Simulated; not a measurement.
# Be2O2, r2SCAN: a self-consistent calculation at fixed positions

Program: an electronic-structure code (development build), plane waves with its own PAW datasets. The cell matches entry 9014858 of the Crystallography Open Database, at 0.999 times its volume per atom.

## Input

Lengths are in Å, energies in eV and positions fractional. Keys for the starting density, mixing and convergence are left out.

```yaml
crystal:
  lattice:
    - [2.69745678, 0.0, 0.0]
    - [-1.34872839, 2.33606975, 0.0]
    - [0.0, 0.0, 4.37623199]
  atoms:
    - { symbol: Be, position: [0.33333, 0.66667, 0.0] }
    - { symbol: Be, position: [0.66666, 0.33333, 0.5] }
    - { symbol: O, position: [0.33333, 0.66667, 0.3772] }
    - { symbol: O, position: [0.66666, 0.33333, 0.8772] }
kpoints:
  mp_grid: { grid: [8, 8, 4], shift: [0.0, 0.0, 0.5] }
magnetization:
  spin_polarized: false
scf:
  occupations: { method: fermi_dirac }
hamiltonian:
  pseudopotentials: { kind: paw }
  xc: r2scan
basis:
  ecutwfc: 500
```

## Result

- Free energy: -1330.5506 eV per cell, -332.6377 eV per atom (its zero depends on the PAW datasets)
- Energy extrapolated to zero smearing: -1330.5506 eV per cell
- Valence electrons: 16
- k-points at the start of the run: 20
- Spin: not polarised

Electrons near each atom are the smooth valence density's integral over a sphere (radii in Å: Be 1.31, O 0.95). The spheres may overlap, only waves up to 11 Å⁻¹ are summed, and the values aren't ionic charges.

| Atom | Electrons |
|---|---|
| Be 1 | 4.42 |
| Be 2 | 4.42 |
| O 3 | 5.97 |
| O 4 | 5.97 |

Long-wave Fourier components of the smooth valence density, as its integral over the cell times exp(-iG·r), in electrons:

| h k l | d, Å | Re | Im |
|---|---|---|---|
| 1 0 0 | 2.336 | -4.00 | 0.00 |
| 1 -1 0 | 2.336 | -4.00 | 0.00 |
| 0 1 0 | 2.336 | -4.00 | 0.00 |
| 0 0 2 | 2.188 | 0.54 | 7.01 |
| 0 1 1 | 2.061 | 3.92 | -3.81 |
| 0 1 -1 | 2.061 | -3.92 | -3.81 |
| 1 0 1 | 2.061 | -3.92 | 3.81 |
| 1 0 -1 | 2.061 | 3.92 | 3.81 |
| 1 -1 1 | 2.061 | 3.92 | -3.81 |
| 1 -1 -1 | 2.061 | -3.92 | -3.81 |
| 1 0 2 | 1.597 | -0.06 | -2.08 |
| 1 0 -2 | 1.597 | -0.06 | 2.08 |
| 1 -1 2 | 1.597 | -0.06 | -2.08 |
| 1 -1 -2 | 1.597 | -0.06 | 2.08 |

This state isn't known to be the ground state.
